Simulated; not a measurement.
# CeCa3, PBE: a self-consistent calculation at fixed positions

Program: an electronic-structure code (development build), plane waves with its own PAW datasets. The cell is a known structure type with other elements put in, then strained and with its atoms displaced. It was generated, and needn't be a real material.

## Input

Lengths are in Å, energies in eV and positions fractional. Keys for the starting density, mixing and convergence are left out.

```yaml
crystal:
  lattice:
    - [4.683517, -0.014838, -0.023425]
    - [-0.014838, 4.591058, -0.006613]
    - [-0.023425, -0.006613, 4.661306]
  atoms:
    - { symbol: Ce, position: [0.017539, 0.986299, 0.012792] }
    - { symbol: Ca, position: [0.012611, 0.508341, 0.507972] }
    - { symbol: Ca, position: [0.501906, 0.995562, 0.495601] }
    - { symbol: Ca, position: [0.490438, 0.49717, 0.011422] }
kpoints:
  mp_grid: { grid: [4, 4, 4], shift: [0.5, 0.0, 0.0] }
magnetization:
  spin_polarized: false
scf:
  occupations: { method: fermi_dirac }
  lower_state_search: "off"
hamiltonian:
  pseudopotentials: { kind: paw }
  xc: pbe
basis:
  ecutwfc: 420
```

## Result

- Free energy: -12022.7844 eV per cell, -3005.6961 eV per atom (its zero depends on the PAW datasets)
- Energy extrapolated to zero smearing: -12022.5938 eV per cell
- Valence electrons: 42
- k-points at the start of the run: 32
- Spin: not polarised

Electrons near each atom are the smooth valence density's integral over a sphere (radii in Å: Ce 1.40, Ca 1.40). The spheres may overlap, only waves up to 11 Å⁻¹ are summed, and the values aren't ionic charges.

| Atom | Electrons |
|---|---|
| Ce 1 | 9.57 |
| Ca 2 | 8.73 |
| Ca 3 | 8.72 |
| Ca 4 | 8.73 |

Long-wave Fourier components of the smooth valence density, as its integral over the cell times exp(-iG·r), in electrons:

| h k l | d, Å | Re | Im |
|---|---|---|---|
| 1 0 0 | 4.683 | 0.27 | -1.85 |
| 0 0 1 | 4.661 | 0.28 | -1.01 |
| 0 1 0 | 4.591 | 0.25 | 1.15 |
| 1 0 -1 | 3.320 | -0.73 | -1.01 |
| 1 -1 0 | 3.289 | -0.91 | -0.36 |
| 1 0 1 | 3.287 | -0.87 | -0.05 |
| 0 1 -1 | 3.276 | -0.88 | 0.30 |
| 1 1 0 | 3.268 | -0.80 | 1.02 |
| 0 1 1 | 3.266 | -0.85 | -0.58 |
| 1 -1 -1 | 2.694 | 18.8 | -0.08 |
| 1 1 -1 | 2.687 | 18.7 | 0.49 |
| 1 -1 1 | 2.681 | 18.6 | -1.61 |
| 1 1 1 | 2.664 | 18.5 | -1.04 |
| 2 0 0 | 2.342 | 15.9 | -0.91 |

This state isn't known to be the ground state.
